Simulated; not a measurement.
# KNbO3, PBE: a self-consistent calculation at fixed positions

Program: an electronic-structure code (development build), plane waves with its own PAW datasets. The cell is a known structure type with other elements put in, then strained and with its atoms displaced. It was generated, and needn't be a real material.

## Input

Lengths are in Å, energies in eV and positions fractional. Keys for the starting density, mixing and convergence are left out.

```yaml
crystal:
  lattice:
    - [4.089471, -0.017187, -0.020274]
    - [-0.017187, 4.066522, 0.013393]
    - [-0.020274, 0.013393, 4.158423]
  atoms:
    - { symbol: K, position: [0.501462, 0.496903, 0.496304] }
    - { symbol: Nb, position: [0.998284, 0.002042, 0.991242] }
    - { symbol: O, position: [0.503441, 0.997978, 0.005704] }
    - { symbol: O, position: [0.003613, 0.502222, 0.003267] }
    - { symbol: O, position: [0.996972, 0.995145, 0.501079] }
kpoints:
  mp_grid: { grid: [5, 5, 4], shift: [0.5, 0.5, 0.0] }
magnetization:
  spin_polarized: false
scf:
  occupations: { method: fermi_dirac }
  lower_state_search: "off"
hamiltonian:
  pseudopotentials: { kind: paw }
  xc: pbe
basis:
  ecutwfc: 420
```

## Result

- Free energy: -7797.3941 eV per cell, -1559.4788 eV per atom (its zero depends on the PAW datasets)
- Energy extrapolated to zero smearing: -7797.3940 eV per cell
- Valence electrons: 40
- k-points at the start of the run: 51
- Spin: not polarised

Electrons near each atom are the smooth valence density's integral over a sphere (radii in Å: K 1.40, Nb 1.40, O 0.95). The spheres may overlap, only waves up to 11 Å⁻¹ are summed, and the values aren't ionic charges.

| Atom | Electrons |
|---|---|
| K 1 | 7.89 |
| Nb 2 | 11.57 |
| O 3 | 5.69 |
| O 4 | 5.70 |
| O 5 | 5.67 |

Long-wave Fourier components of the smooth valence density, as its integral over the cell times exp(-iG·r), in electrons:

| h k l | d, Å | Re | Im |
|---|---|---|---|
| 0 0 1 | 4.158 | 7.47 | 0.08 |
| 1 0 0 | 4.089 | 7.43 | 0.25 |
| 0 1 0 | 4.066 | 7.41 | 0.07 |
| 1 0 -1 | 2.930 | 6.89 | -0.64 |
| 0 1 1 | 2.917 | 6.85 | 0.44 |
| 1 0 1 | 2.901 | 6.81 | 0.52 |
| 0 1 -1 | 2.898 | 6.79 | -0.44 |
| 1 -1 0 | 2.896 | 6.80 | 0.16 |
| 1 1 0 | 2.871 | 6.73 | 0.46 |
| 1 -1 -1 | 2.389 | -10.2 | 0.01 |
| 1 1 -1 | 2.365 | -10.1 | -0.48 |
| 1 -1 1 | 2.364 | -10.1 | 0.86 |
| 1 1 1 | 2.360 | -10.0 | 0.36 |
| 0 0 2 | 2.079 | 16.7 | 0.17 |

This state isn't known to be the ground state.
